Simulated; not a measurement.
# F6PdCs2, PBE with spin-orbit coupling: a self-consistent calculation at fixed positions

Program: an electronic-structure code (development build), plane waves with its own PAW datasets. The cell matches entry 1541580 of the Crystallography Open Database, at 1.028 times its volume per atom.

## Input

Lengths are in Å, energies in eV and positions fractional. Keys for the starting density, mixing and convergence are left out.

```yaml
crystal:
  lattice:
    - [0.0, 4.541094, 4.541094]
    - [4.541094, 0.0, 4.541094]
    - [4.541094, 4.541094, 0.0]
  atoms:
    - { symbol: F, position: [0.79, 0.21, 0.21] }
    - { symbol: F, position: [0.21, 0.79, 0.21] }
    - { symbol: F, position: [0.21, 0.79, 0.79] }
    - { symbol: F, position: [0.79, 0.21, 0.79] }
    - { symbol: F, position: [0.21, 0.21, 0.79] }
    - { symbol: F, position: [0.79, 0.79, 0.21] }
    - { symbol: Pd, position: [0.0, 0.0, 0.0] }
    - { symbol: Cs, position: [0.25, 0.25, 0.25] }
    - { symbol: Cs, position: [0.75, 0.75, 0.75] }
kpoints:
  mp_grid: { grid: [4, 4, 4], shift: [0.0, 0.0, 0.0] }
magnetization:
  noncollinear: true
  spin_orbit: true
scf:
  occupations: { method: fermi_dirac, width: 0.0529 }
hamiltonian:
  pseudopotentials: { kind: paw_fr }
  xc: pbe
basis:
  ecutwfc: 420
```

## Result

- Free energy: -23177.8213 eV per cell, -2575.3135 eV per atom (its zero depends on the PAW datasets)
- Energy extrapolated to zero smearing: -23177.8213 eV per cell
- Valence electrons: 78
- k-points at the start of the run: 8
- Spin: spinor wavefunctions, with every site's spin moment under 0.01 μB

Electrons near each atom are the smooth valence density's integral over a sphere (radii in Å: F 0.96, Pd 1.40, Cs 1.40). The spheres may overlap, only waves up to 11 Å⁻¹ are summed, and the values aren't ionic charges.

| Atom | Electrons |
|---|---|
| F 1 | 6.69 |
| F 2 | 6.69 |
| F 3 | 6.69 |
| F 4 | 6.69 |
| F 5 | 6.69 |
| F 6 | 6.69 |
| Pd 7 | 18.26 |
| Cs 8 | 6.69 |
| Cs 9 | 6.69 |

Long-wave Fourier components of the smooth valence density, as its integral over the cell times exp(-iG·r), in electrons:

| h k l | d, Å | Re | Im |
|---|---|---|---|
| 0 0 1 | 5.244 | 24.7 | 0.00 |
| 0 1 0 | 5.244 | 24.7 | 0.00 |
| 1 0 0 | 5.244 | 24.7 | 0.00 |
| 1 1 1 | 5.244 | 24.7 | 0.00 |
| 0 1 1 | 4.541 | 17.9 | 0.00 |
| 1 0 1 | 4.541 | 17.9 | 0.00 |
| 1 1 0 | 4.541 | 17.9 | 0.00 |
| 0 1 -1 | 3.211 | 10.2 | 0.00 |
| 1 0 -1 | 3.211 | 10.2 | 0.00 |
| 1 1 2 | 3.211 | 10.2 | 0.00 |
| 1 2 1 | 3.211 | 10.2 | 0.00 |
| 1 -1 0 | 3.211 | 10.2 | 0.00 |
| 2 1 1 | 3.211 | 10.2 | 0.00 |
| 0 1 2 | 2.738 | 8.54 | 0.00 |

This state isn't known to be the ground state.
